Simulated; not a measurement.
# Br6PtNa2H6, a composed functional: a self-consistent calculation at fixed positions

Program: an electronic-structure code (development build), plane waves with its own PAW datasets. The cell is a known structure type with other elements put in, at an estimated volume. It was generated, and needn't be a real material.

## Input

Lengths are in Å, energies in eV and positions fractional. Keys for the starting density, mixing and convergence are left out.

```yaml
crystal:
  lattice:
    - [3.621889, 6.27329, 0.0]
    - [-3.621889, 6.27329, 0.0]
    - [0.0, 0.0, 5.907076]
  atoms:
    - { symbol: Br, position: [0.296, 0.727, 0.256] }
    - { symbol: Br, position: [0.977, 0.296, 0.256] }
    - { symbol: Br, position: [0.727, 0.977, 0.256] }
    - { symbol: Br, position: [0.704, 0.273, 0.744] }
    - { symbol: Br, position: [0.023, 0.704, 0.744] }
    - { symbol: Br, position: [0.273, 0.023, 0.744] }
    - { symbol: Pt, position: [0.0, 0.0, 0.0] }
    - { symbol: Na, position: [0.3333, 0.3334, 0.0] }
    - { symbol: Na, position: [0.6667, 0.6666, 0.0] }
    - { symbol: H, position: [0.346, 0.803, 0.404] }
    - { symbol: H, position: [0.851, 0.346, 0.404] }
    - { symbol: H, position: [0.803, 0.851, 0.404] }
    - { symbol: H, position: [0.654, 0.197, 0.596] }
    - { symbol: H, position: [0.149, 0.654, 0.596] }
    - { symbol: H, position: [0.197, 0.149, 0.596] }
kpoints:
  mp_grid: { grid: [3, 3, 3], shift: [0.0, 0.0, 0.0] }
magnetization:
  spin_polarized: false
scf:
  occupations: { method: fermi_dirac, width: 0.0217 }
  lower_state_search: "off"
hamiltonian:
  pseudopotentials: { kind: paw }
  xc: { exchange: r2scan, correlation: pbesol }
basis:
  ecutwfc: 500
```

## Result

- Free energy: -32408.3058 eV per cell, -2160.5537 eV per atom (its zero depends on the PAW datasets)
- Energy extrapolated to zero smearing: -32408.3038 eV per cell
- Valence electrons: 84
- k-points at the start of the run: 14
- Spin: not polarised

Electrons near each atom are the smooth valence density's integral over a sphere (radii in Å: Br 1.40, Pt 1.40, Na 1.40, H 0.66). The spheres may overlap, only waves up to 11 Å⁻¹ are summed, and the values aren't ionic charges.

| Atom | Electrons |
|---|---|
| Br 1 | 6.60 |
| Br 2 | 6.60 |
| Br 3 | 6.60 |
| Br 4 | 6.60 |
| Br 5 | 6.60 |
| Br 6 | 6.60 |
| Pt 7 | 17.32 |
| Na 8 | 8.27 |
| Na 9 | 8.27 |
| H 10 | 0.99 |
| H 11 | 0.99 |
| H 12 | 0.99 |
| H 13 | 0.99 |
| H 14 | 0.99 |
| H 15 | 0.99 |

Long-wave Fourier components of the smooth valence density, as its integral over the cell times exp(-iG·r), in electrons:

| h k l | d, Å | Re | Im |
|---|---|---|---|
| 0 1 0 | 6.273 | 14.8 | 0.00 |
| 1 0 0 | 6.273 | 14.8 | 0.00 |
| 1 1 0 | 6.273 | 14.8 | 0.00 |
| 0 0 1 | 5.907 | 26.3 | 0.00 |
| 0 1 1 | 4.301 | 8.40 | 0.00 |
| 0 1 -1 | 4.301 | 3.67 | 0.00 |
| 1 0 1 | 4.301 | 8.41 | 0.00 |
| 1 0 -1 | 4.301 | 3.68 | 0.00 |
| 1 1 1 | 4.301 | 3.68 | 0.00 |
| 1 1 -1 | 4.301 | 8.41 | 0.00 |
| 1 -1 0 | 3.622 | 15.6 | 0.00 |
| 1 2 0 | 3.622 | 15.6 | 0.00 |
| 2 1 0 | 3.622 | 15.6 | 0.00 |
| 0 2 0 | 3.137 | -2.01 | 0.00 |

This state isn't known to be the ground state.
